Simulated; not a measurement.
# Re4Hf2Se6, LDA: a self-consistent calculation at fixed positions

Program: an electronic-structure code (development build), plane waves with its own PAW datasets. The cell is a known structure type with other elements put in, at an estimated volume. It was generated, and needn't be a real material.

## Input

Lengths are in Å, energies in eV and positions fractional. Keys for the starting density, mixing and convergence are left out.

```yaml
crystal:
  lattice:
    - [7.673272, 0.0, 0.0]
    - [0.0, 3.652201, 0.0]
    - [-1.293448, 0.0, 9.911614]
  atoms:
    - { symbol: Re, position: [0.06445, 0.25, 0.65805] }
    - { symbol: Re, position: [0.93555, 0.75, 0.34195] }
    - { symbol: Re, position: [0.74973, 0.25, 0.00293] }
    - { symbol: Re, position: [0.25027, 0.75, 0.99707] }
    - { symbol: Hf, position: [0.4096, 0.25, 0.33423] }
    - { symbol: Hf, position: [0.5904, 0.75, 0.66577] }
    - { symbol: Se, position: [0.13036, 0.25, 0.19044] }
    - { symbol: Se, position: [0.86964, 0.75, 0.80956] }
    - { symbol: Se, position: [0.45271, 0.25, 0.78917] }
    - { symbol: Se, position: [0.54729, 0.75, 0.21083] }
    - { symbol: Se, position: [0.69076, 0.25, 0.51355] }
    - { symbol: Se, position: [0.30924, 0.75, 0.48645] }
kpoints:
  mp_grid: { grid: [3, 5, 2], shift: [0.5, 0.0, 0.0] }
magnetization:
  spin_polarized: false
scf:
  occupations: { method: fermi_dirac }
  lower_state_search: "off"
hamiltonian:
  pseudopotentials: { kind: paw }
  xc: lda
basis:
  ecutwfc: 420
```

## Result

- Free energy: -105666.5817 eV per cell, -8805.5485 eV per atom (its zero depends on the PAW datasets)
- Energy extrapolated to zero smearing: -105666.2091 eV per cell
- Valence electrons: 208
- k-points at the start of the run: 12
- Spin: not polarised

Electrons near each atom are the smooth valence density's integral over a sphere (radii in Å: Re 1.40, Hf 1.40, Se 1.40). The spheres may overlap, only waves up to 11 Å⁻¹ are summed, and the values aren't ionic charges.

| Atom | Electrons |
|---|---|
| Re 1 | 13.01 |
| Re 2 | 13.01 |
| Re 3 | 13.01 |
| Re 4 | 13.01 |
| Hf 5 | 24.39 |
| Hf 6 | 24.39 |
| Se 7 | 15.06 |
| Se 8 | 15.06 |
| Se 9 | 15.14 |
| Se 10 | 15.14 |
| Se 11 | 15.23 |
| Se 12 | 15.23 |

Long-wave Fourier components of the smooth valence density, as its integral over the cell times exp(-iG·r), in electrons:

| h k l | d, Å | Re | Im |
|---|---|---|---|
| 0 0 1 | 9.912 | -24.2 | 0.00 |
| 1 0 0 | 7.609 | -34.8 | 0.00 |
| 1 0 -1 | 6.452 | 44.4 | 0.00 |
| 1 0 1 | 5.690 | -8.37 | 0.00 |
| 0 0 2 | 4.956 | -24.6 | 0.00 |
| 1 0 -2 | 4.423 | 1.47 | 0.00 |
| 1 0 2 | 3.927 | 15.7 | 0.00 |
| 2 0 0 | 3.804 | 11.2 | 0.00 |
| 2 0 -1 | 3.716 | -21.5 | 0.00 |
| 0 1 1 | 3.427 | -14.3 | 0.00 |
| 0 1 -1 | 3.427 | 14.3 | 0.00 |
| 2 0 1 | 3.407 | -4.59 | 0.00 |
| 0 0 3 | 3.304 | 14.1 | 0.00 |
| 1 1 0 | 3.292 | -11.0 | 0.00 |

This state isn't known to be the ground state.
